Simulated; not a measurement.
# K2TeH6, BLYP: a self-consistent calculation at fixed positions

Program: an electronic-structure code (development build), plane waves with its own PAW datasets. The cell is a known structure type with other elements put in, then strained and with its atoms displaced. It was generated, and needn't be a real material.

## Input

Lengths are in Å, energies in eV and positions fractional. Keys for the starting density, mixing and convergence are left out.

```yaml
crystal:
  lattice:
    - [0.136317, 4.423925, 4.290542]
    - [4.491525, 0.041299, 4.38556]
    - [4.428039, 4.455457, 0.104785]
  atoms:
    - { symbol: K, position: [0.229218, 0.252427, 0.222808] }
    - { symbol: K, position: [0.736948, 0.735288, 0.80355] }
    - { symbol: Te, position: [0.017877, 0.981206, 0.001421] }
    - { symbol: H, position: [0.695979, 0.260874, 0.317672] }
    - { symbol: H, position: [0.243982, 0.74259, 0.26006] }
    - { symbol: H, position: [0.255547, 0.728354, 0.757143] }
    - { symbol: H, position: [0.753786, 0.290582, 0.772634] }
    - { symbol: H, position: [0.215792, 0.269244, 0.782541] }
    - { symbol: H, position: [0.8075, 0.738642, 0.243811] }
kpoints:
  mp_grid: { grid: [4, 4, 4], shift: [0.0, 0.5, 0.5] }
magnetization:
  spin_polarized: false
scf:
  occupations: { method: gaussian, width: 0.0522 }
  lower_state_search: "off"
hamiltonian:
  pseudopotentials: { kind: paw }
  xc: blyp
total_charge: -1
basis:
  ecutwfc: 420
```

## Result

- Free energy: -10172.0484 eV per cell, -1130.2276 eV per atom (its zero depends on the PAW datasets)
- Energy extrapolated to zero smearing: -10172.0456 eV per cell
- Valence electrons: 41
- k-points at the start of the run: 32
- Spin: not polarised

Electrons near each atom are the smooth valence density's integral over a sphere (radii in Å: K 1.40, Te 1.40, H 0.66). The spheres may overlap, only waves up to 11 Å⁻¹ are summed, and the values aren't ionic charges.

| Atom | Electrons |
|---|---|
| K 1 | 7.83 |
| K 2 | 7.83 |
| Te 3 | 14.04 |
| H 4 | 0.58 |
| H 5 | 0.60 |
| H 6 | 0.60 |
| H 7 | 0.60 |
| H 8 | 0.62 |
| H 9 | 0.64 |

Long-wave Fourier components of the smooth valence density, as its integral over the cell times exp(-iG·r), in electrons:

| h k l | d, Å | Re | Im |
|---|---|---|---|
| 1 1 1 | 5.148 | 10.0 | -0.44 |
| 0 1 0 | 5.085 | 11.2 | 1.37 |
| 0 0 1 | 4.983 | 16.0 | -0.34 |
| 1 0 0 | 4.937 | 13.1 | -1.43 |
| 1 0 1 | 4.419 | 1.46 | -2.06 |
| 0 1 1 | 4.388 | 1.08 | 1.61 |
| 1 1 0 | 4.282 | 1.19 | -1.45 |
| 1 1 2 | 3.139 | 17.6 | 0.13 |
| 1 2 1 | 3.138 | 18.3 | 1.98 |
| 1 -1 0 | 3.088 | 18.0 | -1.88 |
| 2 1 1 | 3.078 | 18.1 | 1.40 |
| 0 1 -1 | 3.072 | 17.7 | 2.74 |
| 1 0 -1 | 2.997 | 17.7 | 0.49 |
| 1 2 2 | 2.689 | 12.9 | 0.70 |

This state isn't known to be the ground state.
